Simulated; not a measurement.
# O4Ga2Li2In3Te3, a composed functional: a self-consistent calculation at fixed positions

Program: an electronic-structure code (development build), plane waves with its own PAW datasets. The cell is a stack of two films. It was generated, and needn't be a real material.

## Input

Lengths are in Å, energies in eV and positions fractional. Keys for the starting density, mixing and convergence are left out.

```yaml
crystal:
  lattice:
    - [4.303581, 0.014929, -0.037048]
    - [-0.011169, -3.241018, 0.094983]
    - [-0.134778, -0.46186, 15.639868]
  atoms:
    - { symbol: O, position: [0.34646, 0.680723, 0.03479] }
    - { symbol: O, position: [0.524562, 0.128759, 0.195474] }
    - { symbol: O, position: [0.909307, 0.161429, 0.04523] }
    - { symbol: O, position: [0.102221, 0.697356, 0.200539] }
    - { symbol: Ga, position: [0.272059, 0.079123, 0.124279] }
    - { symbol: Ga, position: [0.404574, 0.632448, 0.274196] }
    - { symbol: Li, position: [0.800789, 0.630379, 0.11622] }
    - { symbol: Li, position: [0.872936, 0.166543, 0.269582] }
    - { symbol: In, position: [0.560462, 0.52745, 0.394234] }
    - { symbol: In, position: [0.573609, 0.589969, 0.599798] }
    - { symbol: In, position: [0.564444, 0.55982, 0.816041] }
    - { symbol: Te, position: [0.093341, 0.090027, 0.501446] }
    - { symbol: Te, position: [0.048063, 0.068047, 0.699459] }
    - { symbol: Te, position: [0.030413, 0.025952, 0.915706] }
kpoints:
  mp_grid: { grid: [4, 6, 2], shift: [0.5, 0.0, 0.5] }
magnetization:
  spin_polarized: false
scf:
  occupations: { method: fermi_dirac }
  lower_state_search: "off"
hamiltonian:
  pseudopotentials: { kind: paw }
  xc: { exchange: r2scan, correlation: pbe }
basis:
  ecutwfc: 500
```

## Result

- Free energy: -48075.4721 eV per cell, -3433.9623 eV per atom (its zero depends on the PAW datasets)
- Energy extrapolated to zero smearing: -48075.3718 eV per cell
- Valence electrons: 143
- k-points at the start of the run: 24
- Spin: not polarised

Electrons near each atom are the smooth valence density's integral over a sphere (radii in Å: O 0.95, Ga 1.40, Li 1.40, In 1.40, Te 1.40). The spheres may overlap, only waves up to 11 Å⁻¹ are summed, and the values aren't ionic charges.

| Atom | Electrons |
|---|---|
| O 1 | 5.59 |
| O 2 | 6.04 |
| O 3 | 5.66 |
| O 4 | 5.94 |
| Ga 5 | 14.10 |
| Ga 6 | 13.52 |
| Li 7 | 3.65 |
| Li 8 | 3.33 |
| In 9 | 11.95 |
| In 10 | 11.49 |
| In 11 | 11.41 |
| Te 12 | 14.16 |
| Te 13 | 14.17 |
| Te 14 | 13.93 |

Long-wave Fourier components of the smooth valence density, as its integral over the cell times exp(-iG·r), in electrons:

| h k l | d, Å | Re | Im |
|---|---|---|---|
| 0 0 1 | 15.618 | 2.18 | -6.57 |
| 0 0 2 | 7.809 | -4.16 | -10.4 |
| 0 0 3 | 5.206 | -9.39 | 3.52 |
| 1 0 0 | 4.303 | -0.94 | -17.2 |
| 1 0 -1 | 4.167 | 19.9 | -23.1 |
| 1 0 1 | 4.131 | -3.32 | 10.7 |
| 0 0 4 | 3.905 | -1.35 | 3.37 |
| 1 0 -2 | 3.796 | 25.5 | 4.97 |
| 1 0 2 | 3.742 | 4.67 | -5.69 |
| 1 0 -3 | 3.345 | -0.03 | 6.44 |
| 1 0 3 | 3.289 | -0.43 | 6.27 |
| 0 1 0 | 3.237 | 8.79 | 1.14 |
| 0 1 1 | 3.207 | 16.8 | 5.74 |
| 0 1 -1 | 3.133 | 8.09 | -6.63 |

This state isn't known to be the ground state.
